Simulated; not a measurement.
# Se2Cd2, PBE: a self-consistent calculation at fixed positions

Program: an electronic-structure code (development build), plane waves with its own PAW datasets. The cell is a known structure type with other elements put in, at an estimated volume. It was generated, and needn't be a real material.

## Input

Lengths are in Å, energies in eV and positions fractional. Keys for the starting density, mixing and convergence are left out.

```yaml
crystal:
  lattice:
    - [2.362526, 4.092013, 0.0]
    - [-2.362526, 4.092013, 0.0]
    - [0.0, 0.0, 7.617289]
  atoms:
    - { symbol: Se, position: [0.3333, 0.3334, 0.382] }
    - { symbol: Se, position: [0.6666, 0.6667, 0.882] }
    - { symbol: Cd, position: [0.3333, 0.3334, 0.0] }
    - { symbol: Cd, position: [0.6666, 0.6667, 0.5] }
kpoints:
  mp_grid: { grid: [5, 5, 3], shift: [0.0, 0.0, 0.0] }
magnetization:
  spin_polarized: false
scf:
  occupations: { method: methfessel_paxton, width: 0.0779 }
  lower_state_search: "off"
hamiltonian:
  pseudopotentials: { kind: paw }
  xc: pbe
basis:
  ecutwfc: 420
```

## Result

- Free energy: -27448.9491 eV per cell, -6862.2373 eV per atom (its zero depends on the PAW datasets)
- Energy extrapolated to zero smearing: -27448.9491 eV per cell
- Valence electrons: 72
- k-points at the start of the run: 18
- Spin: not polarised

Electrons near each atom are the smooth valence density's integral over a sphere (radii in Å: Se 1.40, Cd 1.40). The spheres may overlap, only waves up to 11 Å⁻¹ are summed, and the values aren't ionic charges.

| Atom | Electrons |
|---|---|
| Se 1 | 14.86 |
| Se 2 | 14.86 |
| Cd 3 | 18.50 |
| Cd 4 | 18.50 |

Long-wave Fourier components of the smooth valence density, as its integral over the cell times exp(-iG·r), in electrons:

| h k l | d, Å | Re | Im |
|---|---|---|---|
| 0 1 0 | 4.092 | -28.7 | 0.01 |
| 1 0 0 | 4.092 | -28.7 | -0.01 |
| 1 1 0 | 4.092 | -28.6 | 0.00 |
| 0 0 2 | 3.809 | 32.8 | 24.8 |
| 0 1 1 | 3.605 | -14.2 | -10.4 |
| 0 1 -1 | 3.605 | 14.2 | -10.4 |
| 1 0 1 | 3.605 | -14.2 | -10.4 |
| 1 0 -1 | 3.605 | 14.2 | -10.4 |
| 1 1 1 | 3.605 | 14.2 | 10.4 |
| 1 1 -1 | 3.605 | -14.2 | 10.4 |
| 0 1 2 | 2.788 | -13.7 | -10.3 |
| 0 1 -2 | 2.788 | -13.7 | 10.3 |
| 1 0 2 | 2.788 | -13.7 | -10.3 |
| 1 0 -2 | 2.788 | -13.7 | 10.3 |

This state isn't known to be the ground state.
